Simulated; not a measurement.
# Cd2Rh4O8, PBE: a self-consistent calculation at fixed positions

Program: an electronic-structure code (development build), plane waves with its own PAW datasets. The cell is strained, with displaced atoms. It was generated, and needn't be a real material.

## Input

Lengths are in Å, energies in eV and positions fractional. Keys for the starting density, mixing and convergence are left out.

```yaml
crystal:
  lattice:
    - [0.005775, 4.491305, 4.518104]
    - [4.43904, 0.014868, 4.509011]
    - [4.42911, 4.472281, 0.024798]
  atoms:
    - { symbol: Cd, position: [0.009545, 0.984293, 0.994016] }
    - { symbol: Cd, position: [0.245887, 0.246799, 0.245377] }
    - { symbol: Rh, position: [0.617193, 0.644494, 0.6274] }
    - { symbol: Rh, position: [0.117855, 0.618555, 0.64016] }
    - { symbol: Rh, position: [0.622294, 0.628329, 0.126087] }
    - { symbol: Rh, position: [0.635913, 0.128524, 0.617975] }
    - { symbol: O, position: [0.387908, 0.403428, 0.401204] }
    - { symbol: O, position: [0.428807, 0.865967, 0.867604] }
    - { symbol: O, position: [0.37376, 0.394777, 0.835191] }
    - { symbol: O, position: [0.86785, 0.428338, 0.839818] }
    - { symbol: O, position: [0.824878, 0.392536, 0.399576] }
    - { symbol: O, position: [0.840253, 0.848825, 0.874935] }
    - { symbol: O, position: [0.395735, 0.83865, 0.384746] }
    - { symbol: O, position: [0.847055, 0.84656, 0.431114] }
kpoints:
  mp_grid: { grid: [4, 4, 4], shift: [0.5, 0.5, 0.0] }
magnetization:
  spin_polarized: false
scf:
  occupations: { method: fermi_dirac }
  lower_state_search: "off"
hamiltonian:
  pseudopotentials: { kind: paw }
  xc: pbe
basis:
  ecutwfc: 420
```

## Result

- Free energy: -46651.0332 eV per cell, -3332.2167 eV per atom (its zero depends on the PAW datasets)
- Energy extrapolated to zero smearing: -46651.0232 eV per cell
- Valence electrons: 156
- k-points at the start of the run: 32
- Spin: not polarised

Electrons near each atom are the smooth valence density's integral over a sphere (radii in Å: Cd 1.40, Rh 1.40, O 0.95). The spheres may overlap, only waves up to 11 Å⁻¹ are summed, and the values aren't ionic charges.

| Atom | Electrons |
|---|---|
| Cd 1 | 18.69 |
| Cd 2 | 18.81 |
| Rh 3 | 16.49 |
| Rh 4 | 16.50 |
| Rh 5 | 16.51 |
| Rh 6 | 16.39 |
| O 7 | 5.62 |
| O 8 | 5.65 |
| O 9 | 5.63 |
| O 10 | 5.62 |
| O 11 | 5.62 |
| O 12 | 5.67 |
| O 13 | 5.62 |
| O 14 | 5.65 |

Long-wave Fourier components of the smooth valence density, as its integral over the cell times exp(-iG·r), in electrons:

| h k l | d, Å | Re | Im |
|---|---|---|---|
| 1 1 1 | 5.177 | -9.36 | -6.89 |
| 1 0 0 | 5.168 | -7.15 | 7.29 |
| 0 1 0 | 5.155 | -7.04 | 10.8 |
| 0 0 1 | 5.139 | -6.54 | 9.07 |
| 1 1 0 | 4.501 | -4.19 | -0.53 |
| 1 0 1 | 4.474 | 0.18 | -1.28 |
| 0 1 1 | 4.431 | -0.86 | 1.20 |
| 2 1 1 | 3.185 | 29.9 | 1.87 |
| 1 2 1 | 3.163 | 29.5 | 7.39 |
| 0 1 -1 | 3.161 | 29.3 | 3.33 |
| 1 0 -1 | 3.152 | 29.0 | -5.05 |
| 1 -1 0 | 3.150 | 28.6 | 1.72 |
| 1 1 2 | 3.147 | 29.0 | 3.10 |
| 2 2 1 | 2.717 | 25.9 | -25.0 |

This state isn't known to be the ground state.
